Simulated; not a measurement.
# HfPt3, PBE: a self-consistent calculation at fixed positions

Program: an electronic-structure code (development build), plane waves with its own PAW datasets. The cell is a known structure type with other elements put in, then strained and with its atoms displaced. It was generated, and needn't be a real material.

## Input

Lengths are in Å, energies in eV and positions fractional. Keys for the starting density, mixing and convergence are left out.

```yaml
crystal:
  lattice:
    - [-0.070391, 3.945641, 0.037395]
    - [3.763652, -0.070391, 0.036607]
    - [1.806396, 1.896524, -4.223366]
  atoms:
    - { symbol: Hf, position: [0.994217, 0.023551, 0.002279] }
    - { symbol: Pt, position: [0.495457, 0.528337, 0.97215] }
    - { symbol: Pt, position: [0.757996, 0.232941, 0.447749] }
    - { symbol: Pt, position: [0.229654, 0.731213, 0.512654] }
kpoints:
  mp_grid: { grid: [5, 5, 4], shift: [0.5, 0.5, 0.5] }
magnetization:
  spin_polarized: false
scf:
  occupations: { method: fermi_dirac }
  lower_state_search: "off"
hamiltonian:
  pseudopotentials: { kind: paw }
  xc: pbe
basis:
  ecutwfc: 420
```

## Result

- Free energy: -53293.5863 eV per cell, -13323.3966 eV per atom (its zero depends on the PAW datasets)
- Energy extrapolated to zero smearing: -53293.5515 eV per cell
- Valence electrons: 80
- k-points at the start of the run: 50
- Spin: not polarised

Electrons near each atom are the smooth valence density's integral over a sphere (radii in Å: Hf 1.40, Pt 1.40). The spheres may overlap, only waves up to 11 Å⁻¹ are summed, and the values aren't ionic charges.

| Atom | Electrons |
|---|---|
| Hf 1 | 24.29 |
| Pt 2 | 17.22 |
| Pt 3 | 17.24 |
| Pt 4 | 17.19 |

Long-wave Fourier components of the smooth valence density, as its integral over the cell times exp(-iG·r), in electrons:

| h k l | d, Å | Re | Im |
|---|---|---|---|
| 0 0 1 | 4.259 | 7.52 | -1.28 |
| 1 0 0 | 3.605 | 9.04 | 0.41 |
| 1 0 1 | 3.552 | 9.85 | -1.63 |
| 0 1 0 | 3.466 | 6.56 | -0.66 |
| 0 1 1 | 3.416 | 1.78 | -4.15 |
| 1 -1 0 | 2.773 | 6.09 | 6.58 |
| 1 1 1 | 2.673 | 7.11 | -7.01 |
| 1 0 -1 | 2.326 | 1.45 | 2.30 |
| 1 -1 1 | 2.325 | 37.5 | 6.22 |
| 1 -1 -1 | 2.323 | 37.1 | 0.00 |
| 1 1 0 | 2.292 | 37.3 | -0.37 |
| 0 1 -1 | 2.288 | 9.73 | 0.85 |
| 1 0 2 | 2.283 | 1.82 | -4.25 |
| 0 1 2 | 2.245 | 11.5 | -1.58 |

This state isn't known to be the ground state.
